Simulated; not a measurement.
# Ca2CO6, PBE: a self-consistent calculation at fixed positions

Program: an electronic-structure code (development build), plane waves with its own PAW datasets. The cell is a crystal's, with a point defect. It was generated, and needn't be a real material.

## Input

Lengths are in Å, energies in eV and positions fractional. Keys for the starting density, mixing and convergence are left out.

```yaml
crystal:
  lattice:
    - [2.436991, 4.236094, 0.043318]
    - [-2.520665, 4.284403, 0.013642]
    - [0.062138, -2.802211, 5.636393]
  atoms:
    - { symbol: Ca, position: [0.993594, 0.99843, 0.992905] }
    - { symbol: Ca, position: [0.469851, 0.479539, 0.499648] }
    - { symbol: C, position: [0.245889, 0.231993, 0.74187] }
    - { symbol: O, position: [0.526858, 0.965617, 0.754555] }
    - { symbol: O, position: [0.246536, 0.531612, 0.733063] }
    - { symbol: O, position: [0.986663, 0.231994, 0.76043] }
    - { symbol: O, position: [0.497415, 0.002776, 0.253321] }
    - { symbol: O, position: [0.724609, 0.522009, 0.269834] }
    - { symbol: O, position: [0.018936, 0.728723, 0.252817] }
kpoints:
  mp_grid: { grid: [4, 4, 3], shift: [0.5, 0.0, 0.0] }
magnetization:
  spin_polarized: false
scf:
  occupations: { method: fermi_dirac }
  lower_state_search: "off"
hamiltonian:
  pseudopotentials: { kind: paw }
  xc: pbe
basis:
  ecutwfc: 420
```

## Result

- Free energy: -7285.0614 eV per cell, -809.4513 eV per atom (its zero depends on the PAW datasets)
- Energy extrapolated to zero smearing: -7284.9345 eV per cell
- Valence electrons: 60
- k-points at the start of the run: 24
- Spin: not polarised

Electrons near each atom are the smooth valence density's integral over a sphere (radii in Å: Ca 1.40, C 1.06, O 0.95). The spheres may overlap, only waves up to 11 Å⁻¹ are summed, and the values aren't ionic charges.

| Atom | Electrons |
|---|---|
| Ca 1 | 8.61 |
| Ca 2 | 8.84 |
| C 3 | 4.94 |
| O 4 | 5.84 |
| O 5 | 5.74 |
| O 6 | 5.91 |
| O 7 | 5.31 |
| O 8 | 5.27 |
| O 9 | 5.31 |

Long-wave Fourier components of the smooth valence density, as its integral over the cell times exp(-iG·r), in electrons:

| h k l | d, Å | Re | Im |
|---|---|---|---|
| 0 0 1 | 5.655 | -1.17 | 3.73 |
| 0 1 0 | 4.184 | 0.23 | -0.70 |
| 1 0 0 | 4.138 | -0.54 | -3.21 |
| 1 1 -1 | 4.118 | -0.29 | -1.74 |
| 0 1 -1 | 3.856 | 3.70 | -1.25 |
| 1 1 0 | 3.827 | 2.53 | 1.97 |
| 1 0 -1 | 3.772 | 3.16 | 0.32 |
| 1 0 1 | 3.028 | 20.5 | 2.57 |
| 0 1 1 | 3.021 | 21.8 | 1.86 |
| 1 1 -2 | 2.985 | 17.5 | 2.11 |
| 0 0 2 | 2.827 | -16.0 | 1.54 |
| 0 1 -2 | 2.674 | -0.61 | -1.56 |
| 1 1 1 | 2.671 | 0.75 | -1.87 |
| 1 0 -2 | 2.629 | 2.53 | 0.29 |

This state isn't known to be the ground state.
